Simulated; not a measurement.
# Al6Ni6, PBE +U: a self-consistent calculation at fixed positions

Program: an electronic-structure code (development build), plane waves with its own PAW datasets. The cell is a slab in vacuum. It was generated, and needn't be a real material.

## Input

Lengths are in Å, energies in eV and positions fractional. Keys for the starting density, mixing and convergence are left out.

```yaml
crystal:
  lattice:
    - [2.813655, 0.0, 0.0]
    - [-0.029784, 4.161681, 0.0]
    - [0.0, 0.0, 25.580051]
  atoms:
    - { symbol: Al, position: [0.946669, 0.278577, 0.053052] }
    - { symbol: Al, position: [0.088413, 0.733159, 0.116998] }
    - { symbol: Al, position: [0.053349, 0.173084, 0.179286] }
    - { symbol: Al, position: [0.018654, 0.701877, 0.274582] }
    - { symbol: Al, position: [0.939025, 0.091708, 0.355571] }
    - { symbol: Al, position: [0.950811, 0.538362, 0.438148] }
    - { symbol: Ni, position: [0.469809, 0.744634, 0.044894] }
    - { symbol: Ni, position: [0.587501, 0.19705, 0.125395] }
    - { symbol: Ni, position: [0.58028, 0.68325, 0.182062] }
    - { symbol: Ni, position: [0.393624, 0.262274, 0.262909] }
    - { symbol: Ni, position: [0.545826, 0.638819, 0.362982] }
    - { symbol: Ni, position: [0.529041, 0.105943, 0.424792] }
kpoints:
  mp_grid: { grid: [6, 4, 1], shift: [0.0, 0.5, 0.0] }
magnetization:
  spin_polarized: false
scf:
  occupations: { method: fermi_dirac }
  lower_state_search: "off"
hamiltonian:
  pseudopotentials: { kind: paw }
  xc: pbe
  hubbard:
    projectors: all-electron-ortho-atomic
    sites: [{ species: Ni, l: d, u_eff: 6.16 }]
basis:
  ecutwfc: 420
```

## Result

- Free energy: -38247.9230 eV per cell, -3187.3269 eV per atom (its zero depends on the PAW datasets)
- Energy extrapolated to zero smearing: -38247.8515 eV per cell
- Valence electrons: 126
- k-points at the start of the run: 12
- Spin: not polarised

Electrons near each atom are the smooth valence density's integral over a sphere (radii in Å: Al 1.40, Ni 1.38). The spheres may overlap, only waves up to 11 Å⁻¹ are summed, and the values aren't ionic charges.

| Atom | Electrons |
|---|---|
| Al 1 | 2.53 |
| Al 2 | 3.25 |
| Al 3 | 3.58 |
| Al 4 | 2.41 |
| Al 5 | 2.72 |
| Al 6 | 2.36 |
| Ni 7 | 17.95 |
| Ni 8 | 18.81 |
| Ni 9 | 18.29 |
| Ni 10 | 17.94 |
| Ni 11 | 18.12 |
| Ni 12 | 18.11 |

Eigenvalues of the Hubbard occupation matrices (for one spin):

- Ni 7 3d: 0.90 0.90 0.92 0.93 0.94
- Ni 8 3d: 0.91 0.92 0.93 0.93 0.93
- Ni 9 3d: 0.91 0.91 0.92 0.92 0.93
- Ni 10 3d: 0.90 0.91 0.92 0.92 0.94
- Ni 11 3d: 0.90 0.91 0.92 0.92 0.94
- Ni 12 3d: 0.90 0.91 0.92 0.93 0.94

Long-wave Fourier components of the smooth valence density, as its integral over the cell times exp(-iG·r), in electrons:

| h k l | d, Å | Re | Im |
|---|---|---|---|
| 0 0 1 | 25.580 | 9.42 | -85.5 |
| 0 0 2 | 12.790 | -7.16 | -6.94 |
| 0 0 3 | 8.527 | -1.41 | -34.2 |
| 0 0 4 | 6.395 | -19.6 | 6.77 |
| 0 0 5 | 5.116 | 16.1 | -7.98 |
| 0 0 6 | 4.263 | -11.2 | -9.99 |
| 0 1 0 | 4.162 | -1.01 | 1.53 |
| 0 1 1 | 4.108 | -7.19 | 16.9 |
| 0 1 -1 | 4.108 | 0.33 | 6.68 |
| 0 1 2 | 3.958 | 14.7 | 10.4 |
| 0 1 -2 | 3.958 | 9.58 | 11.0 |
| 0 1 3 | 3.740 | 0.33 | 2.28 |
| 0 1 -3 | 3.740 | -16.0 | 26.0 |
| 0 0 7 | 3.654 | 11.4 | 0.12 |

This state isn't known to be the ground state.
